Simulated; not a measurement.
# Pb2Au4, r2SCAN with spin-orbit coupling: a self-consistent calculation at fixed positions

Program: an electronic-structure code (development build), plane waves with its own PAW datasets. The cell is strained, with displaced atoms. It was generated, and needn't be a real material.

## Input

Lengths are in Å, energies in eV and positions fractional. Keys for the starting density, mixing and convergence are left out.

```yaml
crystal:
  lattice:
    - [-0.003702, 4.054625, 4.071886]
    - [4.058841, 0.021703, 4.046481]
    - [4.059681, 4.03006, 0.020863]
  atoms:
    - { symbol: Pb, position: [0.028576, 0.959701, 0.019483] }
    - { symbol: Pb, position: [0.277111, 0.216625, 0.292796] }
    - { symbol: Au, position: [0.605613, 0.646627, 0.657391] }
    - { symbol: Au, position: [0.086283, 0.62402, 0.647955] }
    - { symbol: Au, position: [0.636519, 0.647382, 0.06503] }
    - { symbol: Au, position: [0.691162, 0.107275, 0.631369] }
kpoints:
  mp_grid: { grid: [4, 4, 4], shift: [0.0, 0.0, 0.5] }
magnetization:
  noncollinear: true
  spin_orbit: true
scf:
  occupations: { method: fermi_dirac }
hamiltonian:
  pseudopotentials: { kind: paw_fr }
  xc: r2scan
basis:
  ecutwfc: 500
```

## Result

- Free energy: -76327.5290 eV per cell, -12721.2548 eV per atom (its zero depends on the PAW datasets)
- Energy extrapolated to zero smearing: -76327.5021 eV per cell
- Valence electrons: 104
- k-points at the start of the run: 32
- Spin: spinor wavefunctions, with every site's spin moment under 0.01 μB

Electrons near each atom are the smooth valence density's integral over a sphere (radii in Å: Pb 1.40, Au 1.40). The spheres may overlap, only waves up to 11 Å⁻¹ are summed, and the values aren't ionic charges.

| Atom | Electrons |
|---|---|
| Pb 1 | 11.97 |
| Pb 2 | 11.95 |
| Au 3 | 17.97 |
| Au 4 | 17.98 |
| Au 5 | 18.07 |
| Au 6 | 17.93 |

Long-wave Fourier components of the smooth valence density, as its integral over the cell times exp(-iG·r), in electrons:

| h k l | d, Å | Re | Im |
|---|---|---|---|
| 1 0 0 | 4.694 | -6.07 | 15.4 |
| 1 1 1 | 4.688 | -6.79 | -13.1 |
| 0 0 1 | 4.656 | -6.38 | 19.0 |
| 0 1 0 | 4.655 | -5.20 | 18.1 |
| 0 1 1 | 4.061 | -11.3 | 2.34 |
| 1 1 0 | 4.049 | -2.49 | -0.45 |
| 1 0 1 | 4.031 | -12.8 | 2.00 |
| 2 1 1 | 2.873 | 11.1 | -13.9 |
| 1 0 -1 | 2.869 | 14.7 | 0.40 |
| 1 2 1 | 2.866 | 15.0 | 9.32 |
| 1 -1 0 | 2.862 | 14.4 | 1.08 |
| 1 1 2 | 2.860 | 14.9 | -10.4 |
| 0 1 -1 | 2.840 | 14.2 | 12.1 |
| 1 -1 -1 | 2.450 | 24.4 | 10.9 |

This state isn't known to be the ground state.
